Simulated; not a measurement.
# Si2Ni4Mg2Se8, a composed functional: a self-consistent calculation at fixed positions

Program: an electronic-structure code (development build), plane waves with its own PAW datasets. The cell is a known structure type with other elements put in, then strained and with its atoms displaced. It was generated, and needn't be a real material.

## Input

Lengths are in Å, energies in eV and positions fractional. Keys for the starting density, mixing and convergence are left out.

```yaml
crystal:
  lattice:
    - [8.160109, -0.03515, 0.085937]
    - [-0.030041, 6.701157, -0.005037]
    - [0.070312, -0.004822, 6.413665]
  atoms:
    - { symbol: Si, position: [0.993225, 0.3262, 0.99803] }
    - { symbol: Si, position: [0.50576, 0.679981, 0.518278] }
    - { symbol: Ni, position: [0.234603, 0.189809, 0.484933] }
    - { symbol: Ni, position: [0.260611, 0.806075, 0.985739] }
    - { symbol: Ni, position: [0.760882, 0.19441, 0.477189] }
    - { symbol: Ni, position: [0.764532, 0.827381, 0.972536] }
    - { symbol: Mg, position: [0.005526, 0.656181, 0.500085] }
    - { symbol: Mg, position: [0.508036, 0.339848, 0.991777] }
    - { symbol: Se, position: [0.217864, 0.141759, 0.120967] }
    - { symbol: Se, position: [0.270446, 0.861174, 0.617852] }
    - { symbol: Se, position: [0.776675, 0.148616, 0.108908] }
    - { symbol: Se, position: [0.742979, 0.817021, 0.633971] }
    - { symbol: Se, position: [0.997144, 0.301005, 0.643357] }
    - { symbol: Se, position: [0.508703, 0.6839, 0.144024] }
    - { symbol: Se, position: [0.018883, 0.640494, 0.130319] }
    - { symbol: Se, position: [0.491343, 0.346514, 0.596077] }
kpoints:
  mp_grid: { grid: [3, 3, 3], shift: [0.5, 0.5, 0.0] }
magnetization:
  spin_polarized: false
scf:
  occupations: { method: fermi_dirac }
  lower_state_search: "off"
hamiltonian:
  pseudopotentials: { kind: paw }
  xc: { exchange: { b88: 0.19, pbe: 0.81 }, correlation: pbe }
basis:
  ecutwfc: 420
```

## Result

- Free energy: -72261.2321 eV per cell, -4516.3270 eV per atom (its zero depends on the PAW datasets)
- Energy extrapolated to zero smearing: -72260.9629 eV per cell
- Valence electrons: 228
- k-points at the start of the run: 14
- Spin: not polarised

Electrons near each atom are the smooth valence density's integral over a sphere (radii in Å: Si 1.40, Ni 1.38, Mg 1.40, Se 1.40). The spheres may overlap, only waves up to 11 Å⁻¹ are summed, and the values aren't ionic charges.

| Atom | Electrons |
|---|---|
| Si 1 | 3.69 |
| Si 2 | 3.51 |
| Ni 3 | 17.67 |
| Ni 4 | 17.54 |
| Ni 5 | 17.46 |
| Ni 6 | 17.67 |
| Mg 7 | 9.10 |
| Mg 8 | 8.92 |
| Se 9 | 15.14 |
| Se 10 | 15.17 |
| Se 11 | 15.28 |
| Se 12 | 15.31 |
| Se 13 | 15.30 |
| Se 14 | 15.14 |
| Se 15 | 15.22 |
| Se 16 | 15.19 |

Long-wave Fourier components of the smooth valence density, as its integral over the cell times exp(-iG·r), in electrons:

| h k l | d, Å | Re | Im |
|---|---|---|---|
| 1 0 0 | 8.158 | 6.15 | -0.90 |
| 0 1 0 | 6.701 | 18.3 | -0.64 |
| 0 0 1 | 6.413 | -0.74 | 0.25 |
| 1 -1 0 | 5.201 | 2.89 | 1.09 |
| 1 1 0 | 5.156 | 3.32 | -3.30 |
| 1 0 1 | 5.095 | -7.91 | 0.01 |
| 1 0 -1 | 4.990 | -2.54 | 4.04 |
| 0 1 -1 | 4.636 | 7.39 | 38.2 |
| 0 1 1 | 4.630 | 0.03 | 42.2 |
| 2 0 0 | 4.079 | -39.3 | 1.40 |
| 1 -1 1 | 4.069 | 1.39 | 9.42 |
| 1 1 1 | 4.043 | 7.39 | 0.44 |
| 1 -1 -1 | 4.010 | -0.45 | 0.73 |
| 1 1 -1 | 3.994 | 6.50 | 8.01 |

This state isn't known to be the ground state.
